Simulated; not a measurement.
# PCuZr, a composed functional: a self-consistent calculation at fixed positions

Program: an electronic-structure code (development build), plane waves with its own PAW datasets. The cell is a known structure type with other elements put in, at an estimated volume. It was generated, and needn't be a real material.

## Input

Lengths are in Å, energies in eV and positions fractional. Keys for the starting density, mixing and convergence are left out.

```yaml
crystal:
  lattice:
    - [1.871722, 3.241917, 0.0]
    - [-1.871722, 3.241917, 0.0]
    - [0.0, 0.0, 6.069917]
  atoms:
    - { symbol: P, position: [0.3333, 0.3334, 0.226] }
    - { symbol: Cu, position: [0.3333, 0.3334, 0.631] }
    - { symbol: Zr, position: [0.0, 0.0, 0.0] }
kpoints:
  mp_grid: { grid: [6, 6, 3], shift: [0.0, 0.0, 0.5] }
magnetization:
  spin_polarized: false
scf:
  occupations: { method: fermi_dirac }
  lower_state_search: "off"
hamiltonian:
  pseudopotentials: { kind: paw }
  xc: { exchange: { slater: 0.64, rpw86: 0.36 }, correlation: pbe }
basis:
  ecutwfc: 420
```

## Result

- Free energy: -11402.6708 eV per cell, -3800.8903 eV per atom (its zero depends on the PAW datasets)
- Energy extrapolated to zero smearing: -11402.6535 eV per cell
- Valence electrons: 36
- k-points at the start of the run: 34
- Spin: not polarised

Electrons near each atom are the smooth valence density's integral over a sphere (radii in Å: P 1.39, Cu 1.40, Zr 1.40). The spheres may overlap, only waves up to 11 Å⁻¹ are summed, and the values aren't ionic charges.

| Atom | Electrons |
|---|---|
| P 1 | 4.57 |
| Cu 2 | 18.20 |
| Zr 3 | 9.94 |

Long-wave Fourier components of the smooth valence density, as its integral over the cell times exp(-iG·r), in electrons:

| h k l | d, Å | Re | Im |
|---|---|---|---|
| 0 0 1 | 6.070 | -1.65 | 9.01 |
| 0 1 0 | 3.242 | -2.24 | -14.8 |
| 1 1 0 | 3.242 | -2.23 | 14.8 |
| 1 0 0 | 3.242 | -2.23 | -14.8 |
| 0 0 2 | 3.035 | 3.06 | -15.3 |
| 0 1 1 | 2.860 | 17.9 | 3.57 |
| 0 1 -1 | 2.860 | 2.49 | 12.5 |
| 1 1 1 | 2.860 | 2.48 | -12.5 |
| 1 1 -1 | 2.860 | 17.9 | -3.57 |
| 1 0 1 | 2.860 | 17.9 | 3.57 |
| 1 0 -1 | 2.860 | 2.48 | 12.5 |
| 0 1 2 | 2.216 | -6.13 | 7.49 |
| 0 1 -2 | 2.216 | 15.4 | -4.97 |
| 1 1 2 | 2.216 | 15.4 | 4.96 |

This state isn't known to be the ground state.
